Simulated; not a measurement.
# Pt4Sr, a composed functional: a self-consistent calculation at fixed positions

Program: an electronic-structure code (development build), plane waves with its own PAW datasets. The cell is a crystal's, with a point defect. It was generated, and needn't be a real material.

## Input

Lengths are in Å, energies in eV and positions fractional. Keys for the starting density, mixing and convergence are left out.

```yaml
crystal:
  lattice:
    - [5.545599, -0.008016, -0.051639]
    - [-2.779742, 4.798085, 0.110096]
    - [-0.041755, 0.078687, 4.476198]
  atoms:
    - { symbol: Pt, position: [0.516982, 0.007996, 0.482994] }
    - { symbol: Pt, position: [0.501116, 0.509954, 0.532143] }
    - { symbol: Pt, position: [0.367732, 0.709155, 0.961644] }
    - { symbol: Pt, position: [0.648165, 0.361356, 0.961] }
    - { symbol: Sr, position: [0.029913, 0.004774, 0.979165] }
kpoints:
  mp_grid: { grid: [4, 4, 4], shift: [0.0, 0.0, 0.0] }
magnetization:
  spin_polarized: false
scf:
  occupations: { method: gaussian, width: 0.0402 }
  lower_state_search: "off"
hamiltonian:
  pseudopotentials: { kind: paw }
  xc: { exchange: slater, correlation: pbe }
basis:
  ecutwfc: 420
```

## Result

- Free energy: -52014.2985 eV per cell, -10402.8597 eV per atom (its zero depends on the PAW datasets)
- Energy extrapolated to zero smearing: -52014.2968 eV per cell
- Valence electrons: 82
- k-points at the start of the run: 36
- Spin: not polarised

Electrons near each atom are the smooth valence density's integral over a sphere (radii in Å: Pt 1.40, Sr 1.40). The spheres may overlap, only waves up to 11 Å⁻¹ are summed, and the values aren't ionic charges.

| Atom | Electrons |
|---|---|
| Pt 1 | 16.85 |
| Pt 2 | 17.01 |
| Pt 3 | 16.89 |
| Pt 4 | 16.93 |
| Sr 5 | 8.04 |

Long-wave Fourier components of the smooth valence density, as its integral over the cell times exp(-iG·r), in electrons:

| h k l | d, Å | Re | Im |
|---|---|---|---|
| 1 -1 0 | 4.804 | -4.46 | -1.43 |
| 1 0 0 | 4.795 | -40.7 | 1.25 |
| 0 1 0 | 4.792 | -6.15 | 2.94 |
| 0 0 1 | 4.473 | 6.17 | 9.04 |
| 1 -1 -1 | 3.330 | -3.96 | -5.75 |
| 0 1 1 | 3.329 | -5.98 | -3.47 |
| 1 0 1 | 3.273 | 13.4 | -5.58 |
| 1 0 -1 | 3.268 | 13.3 | 2.48 |
| 1 -1 1 | 3.220 | -2.99 | -1.51 |
| 0 1 -1 | 3.214 | -4.45 | 7.38 |
| 2 -1 0 | 2.772 | 22.4 | -1.11 |
| 1 -2 0 | 2.771 | 2.60 | 6.04 |
| 1 1 0 | 2.765 | 22.5 | -5.23 |
| 2 -2 0 | 2.402 | 8.88 | -4.99 |

This state isn't known to be the ground state.
